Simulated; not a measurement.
# O2Sb2Mn2, BLYP: a self-consistent calculation at fixed positions

Program: an electronic-structure code (development build), plane waves with its own PAW datasets. The cell is a known structure type with other elements put in, at an estimated volume. It was generated, and needn't be a real material.

## Input

Lengths are in Å, energies in eV and positions fractional. Keys for the starting density, mixing and convergence are left out.

```yaml
crystal:
  lattice:
    - [3.966933, 0.0, 0.0]
    - [0.0, 3.966933, 0.0]
    - [0.0, 0.0, 6.959486]
  atoms:
    - { symbol: O, position: [0.0, 0.5, 0.656] }
    - { symbol: O, position: [0.5, 0.0, 0.344] }
    - { symbol: Sb, position: [0.0, 0.5, 0.196] }
    - { symbol: Sb, position: [0.5, 0.0, 0.804] }
    - { symbol: Mn, position: [0.0, 0.0, 0.0] }
    - { symbol: Mn, position: [0.5, 0.5, 0.0] }
kpoints:
  mp_grid: { grid: [5, 5, 3], shift: [0.0, 0.0, 0.5] }
magnetization:
  spin_polarized: false
scf:
  occupations: { method: fermi_dirac }
  lower_state_search: "off"
hamiltonian:
  pseudopotentials: { kind: paw }
  xc: blyp
basis:
  ecutwfc: 420
```

## Result

- Free energy: -21942.3897 eV per cell, -3657.0649 eV per atom (its zero depends on the PAW datasets)
- Energy extrapolated to zero smearing: -21942.1882 eV per cell
- Valence electrons: 72
- k-points at the start of the run: 12
- Spin: not polarised

Electrons near each atom are the smooth valence density's integral over a sphere (radii in Å: O 0.95, Sb 1.40, Mn 1.40). The spheres may overlap, only waves up to 11 Å⁻¹ are summed, and the values aren't ionic charges.

| Atom | Electrons |
|---|---|
| O 1 | 5.27 |
| O 2 | 5.27 |
| Sb 3 | 13.33 |
| Sb 4 | 13.33 |
| Mn 5 | 14.98 |
| Mn 6 | 14.98 |

Long-wave Fourier components of the smooth valence density, as its integral over the cell times exp(-iG·r), in electrons:

| h k l | d, Å | Re | Im |
|---|---|---|---|
| 0 0 1 | 6.960 | 30.1 | 0.00 |
| 0 0 2 | 3.480 | 3.93 | 0.00 |
| 0 1 1 | 3.446 | 0.00 | 10.5 |
| 0 1 -1 | 3.446 | 0.00 | -10.5 |
| 1 0 1 | 3.446 | 0.00 | -10.5 |
| 1 0 -1 | 3.446 | 0.00 | 10.5 |
| 1 1 0 | 2.805 | -5.04 | 0.00 |
| 1 -1 0 | 2.805 | -5.04 | 0.00 |
| 0 1 2 | 2.616 | 0.00 | 17.4 |
| 0 1 -2 | 2.616 | 0.00 | -17.4 |
| 1 0 2 | 2.616 | 0.00 | -17.4 |
| 1 0 -2 | 2.616 | 0.00 | 17.4 |
| 1 1 1 | 2.602 | 18.0 | 0.00 |
| 1 1 -1 | 2.602 | 18.0 | 0.00 |

This state isn't known to be the ground state.
